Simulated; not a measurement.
# C6Rb2Zr, r2SCAN: a self-consistent calculation at fixed positions

Program: an electronic-structure code (development build), plane waves with its own PAW datasets. The cell is a known structure type with other elements put in, at an estimated volume. It was generated, and needn't be a real material.

## Input

Lengths are in Å, energies in eV and positions fractional. Keys for the starting density, mixing and convergence are left out.

```yaml
crystal:
  lattice:
    - [5.897608, 0.0, 0.0]
    - [-2.948804, 5.107482, 0.0]
    - [0.0, 0.0, 4.614687]
  atoms:
    - { symbol: C, position: [0.167, 0.833, 0.206] }
    - { symbol: C, position: [0.167, 0.334, 0.206] }
    - { symbol: C, position: [0.666, 0.833, 0.206] }
    - { symbol: C, position: [0.833, 0.167, 0.794] }
    - { symbol: C, position: [0.334, 0.167, 0.794] }
    - { symbol: C, position: [0.833, 0.666, 0.794] }
    - { symbol: Rb, position: [0.3333, 0.6667, 0.691] }
    - { symbol: Rb, position: [0.6667, 0.3333, 0.309] }
    - { symbol: Zr, position: [0.0, 0.0, 0.0] }
kpoints:
  mp_grid: { grid: [4, 4, 4], shift: [0.0, 0.0, 0.5] }
magnetization:
  spin_polarized: false
scf:
  occupations: { method: fermi_dirac }
  lower_state_search: "off"
hamiltonian:
  pseudopotentials: { kind: paw }
  xc: r2scan
basis:
  ecutwfc: 500
```

## Result

- Free energy: -12231.5787 eV per cell, -1359.0643 eV per atom (its zero depends on the PAW datasets)
- Energy extrapolated to zero smearing: -12231.4779 eV per cell
- Valence electrons: 54
- k-points at the start of the run: 20
- Spin: not polarised

Electrons near each atom are the smooth valence density's integral over a sphere (radii in Å: C 1.06, Rb 1.40, Zr 1.40). The spheres may overlap, only waves up to 11 Å⁻¹ are summed, and the values aren't ionic charges.

| Atom | Electrons |
|---|---|
| C 1 | 3.35 |
| C 2 | 3.35 |
| C 3 | 3.35 |
| C 4 | 3.35 |
| C 5 | 3.35 |
| C 6 | 3.35 |
| Rb 7 | 7.60 |
| Rb 8 | 7.60 |
| Zr 9 | 11.99 |

Long-wave Fourier components of the smooth valence density, as its integral over the cell times exp(-iG·r), in electrons:

| h k l | d, Å | Re | Im |
|---|---|---|---|
| 0 1 0 | 5.107 | 5.76 | 0.00 |
| 1 0 0 | 5.107 | 5.76 | 0.00 |
| 1 -1 0 | 5.107 | 5.75 | 0.00 |
| 0 0 1 | 4.615 | 9.34 | 0.00 |
| 0 1 1 | 3.424 | 5.82 | 0.00 |
| 0 1 -1 | 3.424 | 13.0 | 0.00 |
| 1 0 1 | 3.424 | 13.0 | 0.00 |
| 1 0 -1 | 3.424 | 5.82 | 0.00 |
| 1 -1 1 | 3.424 | 5.82 | 0.00 |
| 1 -1 -1 | 3.424 | 13.0 | 0.00 |
| 1 1 0 | 2.949 | 9.70 | 0.00 |
| 1 -2 0 | 2.949 | 9.70 | 0.00 |
| 2 -1 0 | 2.949 | 9.70 | 0.00 |
| 0 2 0 | 2.554 | -3.78 | 0.00 |

This state isn't known to be the ground state.
